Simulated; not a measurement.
# Ni2As4, PBE: a self-consistent calculation at fixed positions

Program: an electronic-structure code (development build), plane waves with its own PAW datasets. The cell is a known structure type with other elements put in, then strained and with its atoms displaced. It was generated, and needn't be a real material.

## Input

Lengths are in Å, energies in eV and positions fractional. Keys for the starting density, mixing and convergence are left out.

```yaml
crystal:
  lattice:
    - [4.985934, 0.018027, 0.003308]
    - [0.020353, 5.769313, 0.173828]
    - [0.001799, 0.083724, 2.818689]
  atoms:
    - { symbol: Ni, position: [0.948011, 0.982173, 0.04244] }
    - { symbol: Ni, position: [0.508886, 0.507925, 0.440577] }
    - { symbol: As, position: [0.202308, 0.353494, 0.988257] }
    - { symbol: As, position: [0.841752, 0.644251, 0.029915] }
    - { symbol: As, position: [0.681184, 0.143559, 0.526483] }
    - { symbol: As, position: [0.344617, 0.847603, 0.62513] }
kpoints:
  mp_grid: { grid: [4, 3, 6], shift: [0.5, 0.0, 0.5] }
magnetization:
  spin_polarized: false
scf:
  occupations: { method: fermi_dirac }
  lower_state_search: "off"
hamiltonian:
  pseudopotentials: { kind: paw }
  xc: pbe
basis:
  ecutwfc: 420
```

## Result

- Free energy: -31102.1478 eV per cell, -5183.6913 eV per atom (its zero depends on the PAW datasets)
- Energy extrapolated to zero smearing: -31102.0968 eV per cell
- Valence electrons: 96
- k-points at the start of the run: 36
- Spin: not polarised

Electrons near each atom are the smooth valence density's integral over a sphere (radii in Å: Ni 1.38, As 1.40). The spheres may overlap, only waves up to 11 Å⁻¹ are summed, and the values aren't ionic charges.

| Atom | Electrons |
|---|---|
| Ni 1 | 18.72 |
| Ni 2 | 18.67 |
| As 3 | 14.41 |
| As 4 | 14.78 |
| As 5 | 14.72 |
| As 6 | 14.35 |

Long-wave Fourier components of the smooth valence density, as the integral over the cell of the density times exp(-iG·r), in electrons:

| h k l | d, Å | Re | Im |
|---|---|---|---|
| 0 1 0 | 5.761 | -0.43 | 3.00 |
| 1 0 0 | 4.986 | -2.59 | 5.62 |
| 1 1 0 | 3.784 | 15.6 | 7.24 |
| 1 -1 0 | 3.757 | 17.4 | 4.06 |
| 0 2 0 | 2.881 | 15.8 | 1.28 |
| 0 0 1 | 2.815 | 3.22 | -1.02 |
| 0 1 1 | 2.591 | 2.07 | 8.96 |
| 1 2 0 | 2.502 | 28.8 | 6.31 |
| 2 0 0 | 2.493 | 2.20 | 10.7 |
| 1 -2 0 | 2.487 | -29.1 | 5.02 |
| 0 1 -1 | 2.472 | 5.22 | -4.03 |
| 1 0 1 | 2.452 | 43.7 | -3.93 |
| 1 0 -1 | 2.450 | 29.6 | 2.65 |
| 1 1 1 | 2.303 | -17.3 | 2.88 |

This state isn't known to be the ground state. Spin polarisation was switched off, and a magnetic state may lie much lower.
